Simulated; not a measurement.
# Ge4S2, PBE: a self-consistent calculation at fixed positions

Program: an electronic-structure code (development build), plane waves with its own PAW datasets. The cell is a known structure type with other elements put in, then strained and with its atoms displaced. It was generated, and needn't be a real material.

## Input

Lengths are in Å, energies in eV and positions fractional. Keys for the starting density, mixing and convergence are left out.

```yaml
crystal:
  lattice:
    - [-0.033094, 4.030294, 0.011621]
    - [4.100727, -0.033094, -0.059799]
    - [2.134537, 1.979026, -6.909287]
  atoms:
    - { symbol: Ge, position: [0.417359, 0.409463, 0.201026] }
    - { symbol: Ge, position: [0.196693, 0.660453, 0.685904] }
    - { symbol: Ge, position: [0.31, 0.83334, 0.332718] }
    - { symbol: Ge, position: [0.650251, 0.608892, 0.826799] }
    - { symbol: S, position: [0.044485, 0.970039, 0.006849] }
    - { symbol: S, position: [0.771806, 0.262133, 0.515927] }
kpoints:
  mp_grid: { grid: [5, 5, 3], shift: [0.5, 0.0, 0.0] }
magnetization:
  spin_polarized: false
scf:
  occupations: { method: fermi_dirac }
  lower_state_search: "off"
hamiltonian:
  pseudopotentials: { kind: paw }
  xc: pbe
basis:
  ecutwfc: 420
```

## Result

- Free energy: -18980.7001 eV per cell, -3163.4500 eV per atom (its zero depends on the PAW datasets)
- Energy extrapolated to zero smearing: -18980.6772 eV per cell
- Valence electrons: 68
- k-points at the start of the run: 38
- Spin: not polarised

Electrons near each atom are the smooth valence density's integral over a sphere (radii in Å: Ge 1.40, S 1.32). The spheres may overlap, only waves up to 11 Å⁻¹ are summed, and the values aren't ionic charges.

| Atom | Electrons |
|---|---|
| Ge 1 | 13.02 |
| Ge 2 | 13.12 |
| Ge 3 | 13.11 |
| Ge 4 | 13.09 |
| S 5 | 5.12 |
| S 6 | 5.15 |

Long-wave Fourier components of the smooth valence density, as its integral over the cell times exp(-iG·r), in electrons:

| h k l | d, Å | Re | Im |
|---|---|---|---|
| 0 0 1 | 6.883 | -1.52 | 0.10 |
| 0 1 1 | 3.960 | -14.9 | -11.6 |
| 0 1 0 | 3.898 | -14.7 | 16.8 |
| 1 0 0 | 3.873 | -12.3 | -14.4 |
| 1 0 1 | 3.862 | -14.9 | 17.0 |
| 0 0 2 | 3.442 | -20.3 | 3.07 |
| 0 1 2 | 3.102 | 4.79 | -5.19 |
| 1 0 -1 | 3.036 | 8.79 | -2.11 |
| 1 0 2 | 3.020 | 5.09 | 6.72 |
| 0 1 -1 | 3.014 | 6.84 | 5.00 |
| 1 -1 0 | 2.897 | -0.26 | -3.10 |
| 1 1 1 | 2.851 | -0.96 | -4.90 |
| 1 -1 -1 | 2.694 | 20.1 | -0.94 |
| 1 1 2 | 2.649 | 17.2 | -5.92 |

This state isn't known to be the ground state.
